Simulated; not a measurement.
# PO3, PBE: a self-consistent calculation at fixed positions

Program: an electronic-structure code (development build), plane waves with its own PAW datasets. The system is an isolated atom, molecule or cluster in a periodic box.

## Input

Lengths are in Å, energies in eV and positions fractional. Keys for the starting density, mixing and convergence are left out.

```yaml
crystal:
  lattice:
    - [11.239268, 0.0, 0.0]
    - [0.0, 10.022988, 0.0]
    - [0.0, 0.0, 12.078393]
  atoms:
    - { symbol: P, position: [0.523192814, 0.461700452, 0.49757057], spin: 0.25 }
    - { symbol: O, position: [0.552067772, 0.538299548, 0.602763914], spin: 0.25 }
    - { symbol: O, position: [0.603805481, 0.498015129, 0.397236086], spin: 0.25 }
    - { symbol: O, position: [0.396194519, 0.490154666, 0.467395338], spin: 0.25 }
kpoints:
  mp_grid: { grid: [1, 1, 1], shift: [0.0, 0.0, 0.0] }
magnetization:
  spin_polarized: true
scf:
  occupations: { method: fermi_dirac }
hamiltonian:
  pseudopotentials: { kind: paw }
  xc: pbe
basis:
  ecutwfc: 420
```

## Result

- Free energy: -2453.7083 eV per cell, -613.4271 eV per atom (its zero depends on the PAW datasets)
- Energy extrapolated to zero smearing: -2453.7045 eV per cell
- Valence electrons: 23
- k-points at the start of the run: 1
- Spin: collinear
- Total spin moment of the cell: about 1.0 μB

Electrons near each atom are the smooth valence density's integral over a sphere (radii in Å: P 1.39, O 0.95). The spheres may overlap, only waves up to 11 Å⁻¹ are summed, and the values aren't ionic charges. The spin moments are the program's own, from other spheres that don't overlap.

| Atom | Electrons | Spin moment, μB |
|---|---|---|
| P 1 | 8.31 | -0.01 |
| O 2 | 5.66 | 0.23 |
| O 3 | 5.61 | 0.27 |
| O 4 | 5.69 | 0.26 |

Long-wave Fourier components of the smooth valence density, as its integral over the cell times exp(-iG·r), in electrons:

| h k l | d, Å | Re | Im |
|---|---|---|---|
| 0 0 1 | 12.078 | -19.7 | -1.31 |
| 1 0 0 | 11.239 | -19.3 | 2.53 |
| 0 1 0 | 10.023 | -21.8 | 0.08 |
| 1 0 1 | 8.228 | 16.8 | -0.93 |
| 1 0 -1 | 8.228 | 16.2 | -1.87 |
| 0 1 1 | 7.713 | 17.6 | 1.48 |
| 0 1 -1 | 7.713 | 19.6 | -1.21 |
| 1 1 0 | 7.481 | 17.7 | -2.52 |
| 1 -1 0 | 7.481 | 18.7 | -2.20 |
| 1 1 1 | 6.360 | -14.6 | 0.45 |
| 1 1 -1 | 6.360 | -15.8 | 2.03 |
| 1 -1 1 | 6.360 | -17.2 | 1.06 |
| 1 -1 -1 | 6.360 | -14.8 | 1.60 |
| 0 0 2 | 6.039 | 11.6 | 2.39 |

This state isn't known to be the ground state.
